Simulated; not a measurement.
# CrO2Br2, a composed functional: a self-consistent calculation at fixed positions

Program: an electronic-structure code (development build), plane waves with its own PAW datasets. The cell is a crystal's, with a point defect. It was generated, and needn't be a real material.

## Input

Lengths are in Å, energies in eV and positions fractional. Keys for the starting density, mixing and convergence are left out.

```yaml
crystal:
  lattice:
    - [3.932223, 0.00818, -0.032497]
    - [0.006844, 3.232095, -0.005426]
    - [-0.070327, -0.014034, 8.38109]
  atoms:
    - { symbol: Cr, position: [0.746598, 0.736202, 0.903506] }
    - { symbol: O, position: [0.244202, 0.717537, 0.990962] }
    - { symbol: O, position: [0.730176, 0.283787, 0.014936] }
    - { symbol: Br, position: [0.220715, 0.792441, 0.290452] }
    - { symbol: Br, position: [0.719967, 0.269128, 0.694416] }
kpoints:
  mp_grid: { grid: [5, 6, 2], shift: [0.5, 0.0, 0.0] }
magnetization:
  spin_polarized: false
scf:
  occupations: { method: fermi_dirac, width: 0.0321 }
  lower_state_search: "off"
hamiltonian:
  pseudopotentials: { kind: paw }
  xc: { exchange: r2scan, correlation: pbe }
basis:
  ecutwfc: 500
```

## Result

- Free energy: -10100.3735 eV per cell, -2020.0747 eV per atom (its zero depends on the PAW datasets)
- Energy extrapolated to zero smearing: -10100.3657 eV per cell
- Valence electrons: 40
- k-points at the start of the run: 32
- Spin: not polarised

Electrons near each atom are the smooth valence density's integral over a sphere (radii in Å: Cr 1.40, O 0.95, Br 1.40). The spheres may overlap, only waves up to 11 Å⁻¹ are summed, and the values aren't ionic charges.

| Atom | Electrons |
|---|---|
| Cr 1 | 14.06 |
| O 2 | 5.43 |
| O 3 | 5.59 |
| Br 4 | 5.79 |
| Br 5 | 6.20 |

Long-wave Fourier components of the smooth valence density, as its integral over the cell times exp(-iG·r), in electrons:

| h k l | d, Å | Re | Im |
|---|---|---|---|
| 0 0 1 | 8.380 | 18.6 | 6.90 |
| 0 0 2 | 4.190 | 6.74 | 9.27 |
| 1 0 0 | 3.932 | -0.69 | 10.5 |
| 1 0 -1 | 3.583 | 11.4 | 9.24 |
| 1 0 1 | 3.537 | -12.3 | 6.52 |
| 0 1 0 | 3.232 | -2.33 | 9.35 |
| 0 1 -1 | 3.019 | -2.02 | 9.26 |
| 0 1 1 | 3.012 | -3.10 | 6.25 |
| 1 0 -2 | 2.891 | 3.83 | 2.69 |
| 1 0 2 | 2.844 | -4.74 | 3.55 |
| 0 0 3 | 2.793 | 9.84 | 8.55 |
| 0 1 -2 | 2.563 | 8.92 | 2.95 |
| 0 1 2 | 2.555 | -13.1 | 2.50 |
| 1 1 0 | 2.502 | 3.11 | -0.38 |

This state isn't known to be the ground state.
